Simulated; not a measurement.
# Pt4Tm2, PBEsol: a self-consistent calculation at fixed positions

Program: an electronic-structure code (development build), plane waves with its own PAW datasets. The cell is a known structure type with other elements put in, then strained and with its atoms displaced. It was generated, and needn't be a real material.

## Input

Lengths are in Å, energies in eV and positions fractional. Keys for the starting density, mixing and convergence are left out.

```yaml
crystal:
  lattice:
    - [-0.020196, 3.737429, 3.70293]
    - [3.725609, -0.139298, 3.822032]
    - [3.592142, 3.723063, -0.00583]
  atoms:
    - { symbol: Pt, position: [0.651351, 0.604559, 0.616641] }
    - { symbol: Pt, position: [0.133548, 0.621582, 0.632569] }
    - { symbol: Pt, position: [0.621768, 0.648285, 0.126119] }
    - { symbol: Pt, position: [0.639045, 0.092421, 0.616424] }
    - { symbol: Tm, position: [0.009512, 0.988412, 0.994706] }
    - { symbol: Tm, position: [0.271218, 0.222233, 0.254451] }
kpoints:
  mp_grid: { grid: [4, 4, 4], shift: [0.5, 0.0, 0.5] }
magnetization:
  spin_polarized: false
scf:
  occupations: { method: fermi_dirac }
  lower_state_search: "off"
hamiltonian:
  pseudopotentials: { kind: paw }
  xc: pbesol
basis:
  ecutwfc: 420
```

## Result

- Free energy: -75131.7471 eV per cell, -12521.9579 eV per atom (its zero depends on the PAW datasets)
- Energy extrapolated to zero smearing: -75131.3437 eV per cell
- Valence electrons: 118
- k-points at the start of the run: 32
- Spin: not polarised

Electrons near each atom are the smooth valence density's integral over a sphere (radii in Å: Pt 1.40, Tm 1.40). The spheres may overlap, only waves up to 11 Å⁻¹ are summed, and the values aren't ionic charges.

| Atom | Electrons |
|---|---|
| Pt 1 | 17.33 |
| Pt 2 | 17.30 |
| Pt 3 | 17.32 |
| Pt 4 | 17.25 |
| Tm 5 | 21.00 |
| Tm 6 | 20.99 |

Long-wave Fourier components of the smooth valence density, as its integral over the cell times exp(-iG·r), in electrons:

| h k l | d, Å | Re | Im |
|---|---|---|---|
| 0 1 0 | 4.473 | 4.07 | 4.84 |
| 1 0 0 | 4.289 | -1.63 | 1.69 |
| 0 0 1 | 4.263 | -2.17 | 0.96 |
| 1 1 1 | 4.259 | -1.61 | 0.68 |
| 1 0 1 | 3.796 | -0.54 | 2.41 |
| 1 1 0 | 3.763 | -3.18 | -0.47 |
| 0 1 1 | 3.666 | 0.75 | -1.06 |
| 0 1 -1 | 2.716 | 29.4 | 4.91 |
| 1 -1 0 | 2.692 | 28.4 | -4.08 |
| 1 2 1 | 2.665 | 29.2 | -3.65 |
| 2 1 1 | 2.630 | 28.9 | 0.48 |
| 1 0 -1 | 2.588 | 28.1 | -6.37 |
| 1 1 2 | 2.585 | 28.3 | 2.49 |
| 1 -1 1 | 2.334 | 20.5 | -25.0 |

This state isn't known to be the ground state.
